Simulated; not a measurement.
# Yb4Br8, PBE: a self-consistent calculation at fixed positions

Program: an electronic-structure code (development build), plane waves with its own PAW datasets. The cell matches entry 1534245 of the Crystallography Open Database, at 0.994 times its volume per atom.

## Input

Lengths are in Å, energies in eV and positions fractional. Keys for the starting density, mixing and convergence are left out.

```yaml
crystal:
  lattice:
    - [6.61577015, 6.91512627, 0.0]
    - [6.61577015, -6.91512627, 0.0]
    - [0.0, 0.0, 4.36062075]
  atoms:
    - { symbol: Yb, position: [0.0, 0.0, 0.0] }
    - { symbol: Yb, position: [0.5, 0.5, 0.0] }
    - { symbol: Yb, position: [0.0, 0.5, 0.5] }
    - { symbol: Yb, position: [0.5, 0.0, 0.5] }
    - { symbol: Br, position: [0.30265, 0.96095, 0.0] }
    - { symbol: Br, position: [0.80265, 0.46095, 0.0] }
    - { symbol: Br, position: [0.19735, 0.53905, 0.0] }
    - { symbol: Br, position: [0.69735, 0.03905, 0.0] }
    - { symbol: Br, position: [0.46095, 0.30265, 0.5] }
    - { symbol: Br, position: [0.96095, 0.80265, 0.5] }
    - { symbol: Br, position: [0.03905, 0.19735, 0.5] }
    - { symbol: Br, position: [0.53905, 0.69735, 0.5] }
kpoints:
  mp_grid: { grid: [2, 2, 4], shift: [0.0, 0.0, 0.0] }
magnetization:
  spin_polarized: true
scf:
  occupations: { method: fermi_dirac, width: 0.1473 }
hamiltonian:
  pseudopotentials: { kind: paw }
  xc: pbe
basis:
  ecutwfc: 420
```

## Result

- Free energy: -77468.2916 eV per cell, -6455.6910 eV per atom (its zero depends on the PAW datasets)
- Energy extrapolated to zero smearing: -77468.2130 eV per cell
- Valence electrons: 152
- k-points at the start of the run: 9
- Spin: collinear, with every site's spin moment under 0.01 μB

Electrons near each atom are the smooth valence density's integral over a sphere (radii in Å: Yb 1.40, Br 1.40). The spheres may overlap, only waves up to 11 Å⁻¹ are summed, and the values aren't ionic charges.

| Atom | Electrons |
|---|---|
| Yb 1 | 22.05 |
| Yb 2 | 22.05 |
| Yb 3 | 22.05 |
| Yb 4 | 22.05 |
| Br 5 | 6.14 |
| Br 6 | 6.14 |
| Br 7 | 6.14 |
| Br 8 | 6.14 |
| Br 9 | 6.14 |
| Br 10 | 6.14 |
| Br 11 | 6.14 |
| Br 12 | 6.14 |

Long-wave Fourier components of the smooth valence density, as its integral over the cell times exp(-iG·r), in electrons:

| h k l | d, Å | Re | Im |
|---|---|---|---|
| 0 2 0 | 4.780 | 82.0 | 0.00 |
| 2 0 0 | 4.780 | 82.0 | 0.00 |
| 1 -1 1 | 3.688 | 56.0 | 0.00 |
| 1 -1 -1 | 3.688 | 56.0 | 0.00 |
| 1 1 1 | 3.641 | 70.0 | 0.00 |
| 1 1 -1 | 3.641 | 70.0 | 0.00 |
| 2 -2 0 | 3.458 | 59.5 | 0.00 |
| 2 2 0 | 3.308 | 43.1 | 0.00 |
| 0 2 1 | 3.222 | 21.9 | 0.00 |
| 0 2 -1 | 3.222 | 21.9 | 0.00 |
| 2 0 1 | 3.222 | -21.9 | 0.00 |
| 2 0 -1 | 3.222 | -21.9 | 0.00 |
| 1 -3 0 | 3.064 | -21.8 | 0.00 |
| 3 -1 0 | 3.064 | 21.8 | 0.00 |

This state isn't known to be the ground state.
